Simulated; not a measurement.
# Te6As4, HSE06: a self-consistent calculation at fixed positions

Program: an electronic-structure code (development build), plane waves with its own PAW datasets. The cell matches entry 2310540 of the Crystallography Open Database, at 1.041 times its volume per atom.

## Input

Lengths are in Å, energies in eV and positions fractional. Keys for the starting density, mixing and convergence are left out.

```yaml
crystal:
  lattice:
    - [0.0, 4.060484, 0.0]
    - [7.26701, -2.030242, 0.0]
    - [0.872193, 0.0, -9.969199]
  atoms:
    - { symbol: Te, position: [0.375, 0.75, 0.966] }
    - { symbol: Te, position: [0.625, 0.25, 0.034] }
    - { symbol: Te, position: [0.78, 0.56, 0.663] }
    - { symbol: Te, position: [0.22, 0.44, 0.337] }
    - { symbol: As, position: [0.615, 0.23, 0.555] }
    - { symbol: As, position: [0.385, 0.77, 0.445] }
    - { symbol: Te, position: [0.032, 0.064, 0.718] }
    - { symbol: Te, position: [0.968, 0.936, 0.282] }
    - { symbol: As, position: [0.205, 0.41, 0.855] }
    - { symbol: As, position: [0.795, 0.59, 0.145] }
kpoints:
  mp_grid: { grid: [3, 2, 1], shift: [0, 0, 0] }
magnetization:
  spin_polarized: false
scf:
  occupations: { method: fermi_dirac, width: 0.0223 }
hamiltonian:
  pseudopotentials: { kind: paw }
  xc: hse06
basis:
  ecutwfc: 420
```

## Result

The hybrid ran on the mesh above. Its free energy and density were then corrected to a 5×3×2 mesh, by adding the change that a PBE run showed between the two meshes.

- Free energy: -61334.6659 eV per cell, -6133.4666 eV per atom (its zero depends on the PAW datasets)
- Valence electrons: 156
- k-points at the start of the run: 4
- Spin: not polarised

Electrons near each atom are the smooth valence density's integral over a sphere (radii in Å: Te 1.40, As 1.40). The spheres may overlap, only waves up to 11 Å⁻¹ are summed, and the values aren't ionic charges.

| Atom | Electrons |
|---|---|
| Te 1 | 14.01 |
| Te 2 | 14.01 |
| Te 3 | 14.03 |
| Te 4 | 14.03 |
| As 5 | 13.72 |
| As 6 | 13.72 |
| Te 7 | 13.99 |
| Te 8 | 13.99 |
| As 9 | 13.74 |
| As 10 | 13.74 |

Long-wave Fourier components of the smooth valence density, as its integral over the cell times exp(-iG·r), in electrons:

| h k l | d, Å | Re | Im |
|---|---|---|---|
| 0 0 1 | 9.969 | -1.59 | 0.00 |
| 0 1 0 | 7.239 | -20.1 | 0.00 |
| 0 1 1 | 6.117 | 7.61 | 0.00 |
| 0 1 -1 | 5.629 | -24.5 | 0.00 |
| 0 0 2 | 4.985 | 1.17 | 0.00 |
| 0 1 2 | 4.284 | -11.0 | 0.00 |
| 0 1 -2 | 3.948 | 5.62 | 0.00 |
| 1 0 0 | 3.910 | -0.35 | 0.00 |
| 1 -1 0 | 3.910 | -0.35 | 0.00 |
| 1 0 1 | 3.669 | -0.69 | 0.00 |
| 1 -1 -1 | 3.669 | -0.69 | 0.00 |
| 0 2 0 | 3.620 | -2.95 | 0.00 |
| 1 0 -1 | 3.611 | -3.09 | 0.00 |
| 1 -1 1 | 3.611 | -3.09 | 0.00 |

This state isn't known to be the ground state.
